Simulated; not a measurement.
# LaC4O4F2, r2SCAN: a self-consistent calculation at fixed positions

Program: an electronic-structure code (development build), plane waves with its own PAW datasets. The system is an isolated atom, molecule or cluster in a periodic box.

## Input

Lengths are in Å, energies in eV and positions fractional. Keys for the starting density, mixing and convergence are left out.

```yaml
crystal:
  lattice:
    - [13.674162, 0.0, 0.0]
    - [0.0, 14.328943, 0.0]
    - [0.0, 0.0, 14.171319]
  atoms:
    - { symbol: La, position: [0.499106061, 0.505729257, 0.501680296] }
    - { symbol: C, position: [0.616405966, 0.653780896, 0.577084516] }
    - { symbol: O, position: [0.664694441, 0.708164354, 0.601382163] }
    - { symbol: C, position: [0.365766736, 0.523907877, 0.637391468] }
    - { symbol: O, position: [0.305810059, 0.53730061, 0.704918349] }
    - { symbol: C, position: [0.389677828, 0.349934468, 0.424715058] }
    - { symbol: O, position: [0.33726607, 0.291835646, 0.393638325] }
    - { symbol: C, position: [0.642517206, 0.478867037, 0.349324383] }
    - { symbol: O, position: [0.694189941, 0.459066663, 0.295081651] }
    - { symbol: F, position: [0.603644229, 0.374247604, 0.604350901] }
    - { symbol: F, position: [0.399136754, 0.619889224, 0.381829429] }
kpoints:
  mp_grid: { grid: [1, 1, 1], shift: [0.0, 0.0, 0.0] }
magnetization:
  spin_polarized: false
scf:
  occupations: { method: cold, width: 0.0275 }
  lower_state_search: "off"
hamiltonian:
  pseudopotentials: { kind: paw }
  xc: r2scan
basis:
  ecutwfc: 500
```

## Result

- Free energy: -11157.6657 eV per cell, -1014.3332 eV per atom (its zero depends on the PAW datasets)
- Energy extrapolated to zero smearing: -11157.6627 eV per cell
- Valence electrons: 65
- k-points at the start of the run: 1
- Spin: not polarised

Electrons near each atom are the smooth valence density's integral over a sphere (radii in Å: La 1.40, C 1.06, O 0.95, F 0.96). The spheres may overlap, only waves up to 11 Å⁻¹ are summed, and the values aren't ionic charges.

| Atom | Electrons |
|---|---|
| La 1 | 7.97 |
| C 2 | 5.08 |
| O 3 | 6.10 |
| C 4 | 4.10 |
| O 5 | 5.74 |
| C 6 | 4.48 |
| O 7 | 5.89 |
| C 8 | 5.05 |
| O 9 | 6.09 |
| F 10 | 6.61 |
| F 11 | 6.61 |

Long-wave Fourier components of the smooth valence density, as its integral over the cell times exp(-iG·r), in electrons:

| h k l | d, Å | Re | Im |
|---|---|---|---|
| 0 1 0 | 14.329 | -46.9 | 0.11 |
| 0 0 1 | 14.171 | -45.2 | -0.56 |
| 1 0 0 | 13.674 | -42.3 | 0.13 |
| 0 1 1 | 10.076 | 24.6 | 0.41 |
| 0 1 -1 | 10.076 | 37.7 | -0.49 |
| 1 1 0 | 9.893 | 27.1 | -0.03 |
| 1 -1 0 | 9.893 | 34.9 | 0.26 |
| 1 0 1 | 9.840 | 33.0 | 0.13 |
| 1 0 -1 | 9.840 | 30.9 | -0.71 |
| 1 1 1 | 8.112 | -23.8 | -0.46 |
| 1 1 -1 | 8.112 | -12.2 | 0.42 |
| 1 -1 1 | 8.112 | -37.4 | -0.23 |
| 1 -1 -1 | 8.112 | -18.8 | 0.15 |
| 0 2 0 | 7.165 | 13.5 | -0.45 |

This state isn't known to be the ground state.
